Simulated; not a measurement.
# CdO, PBE: a self-consistent calculation at fixed positions

Program: an electronic-structure code (development build), plane waves with its own PAW datasets. The cell is strained, with displaced atoms. It was generated, and needn't be a real material.

## Input

Lengths are in Å, energies in eV and positions fractional. Keys for the starting density, mixing and convergence are left out.

```yaml
crystal:
  lattice:
    - [0.032244, 2.318546, 2.344608]
    - [2.32097, 0.027443, 2.349409]
    - [2.35733, 2.359707, -0.008917]
  atoms:
    - { symbol: Cd, position: [0.986927, 0.94236, 0.024497] }
    - { symbol: O, position: [0.424106, 0.542854, 0.487731] }
kpoints:
  mp_grid: { grid: [7, 7, 7], shift: [0.0, 0.5, 0.5] }
magnetization:
  spin_polarized: false
scf:
  occupations: { method: fermi_dirac }
  lower_state_search: "off"
hamiltonian:
  pseudopotentials: { kind: paw }
  xc: pbe
basis:
  ecutwfc: 420
```

## Result

- Free energy: -8821.2115 eV per cell, -4410.6057 eV per atom (its zero depends on the PAW datasets)
- Energy extrapolated to zero smearing: -8821.2107 eV per cell
- Valence electrons: 26
- k-points at the start of the run: 172
- Spin: not polarised

Electrons near each atom are the smooth valence density's integral over a sphere (radii in Å: Cd 1.40, O 0.95). The spheres may overlap, only waves up to 11 Å⁻¹ are summed, and the values aren't ionic charges.

| Atom | Electrons |
|---|---|
| Cd 1 | 18.84 |
| O 2 | 5.63 |

Long-wave Fourier components of the smooth valence density, as its integral over the cell times exp(-iG·r), in electrons:

| h k l | d, Å | Re | Im |
|---|---|---|---|
| 0 0 1 | 2.728 | 8.25 | -2.25 |
| 1 1 1 | 2.714 | 8.00 | 2.41 |
| 0 1 0 | 2.671 | 7.61 | 5.48 |
| 1 0 0 | 2.664 | 8.66 | -0.87 |
| 1 1 0 | 2.351 | 13.6 | 5.53 |
| 1 0 1 | 2.325 | 14.1 | 1.11 |
| 0 1 1 | 2.322 | 14.3 | 1.58 |
| 1 1 2 | 1.668 | 9.18 | 1.76 |
| 0 1 -1 | 1.658 | 8.23 | 2.77 |
| 1 0 -1 | 1.654 | 8.87 | 2.50 |
| 1 2 1 | 1.651 | 7.76 | 4.31 |
| 2 1 1 | 1.648 | 8.11 | 4.04 |
| 1 -1 0 | 1.619 | 8.08 | -0.48 |
| 1 1 -1 | 1.422 | 2.83 | 2.77 |

This state isn't known to be the ground state.
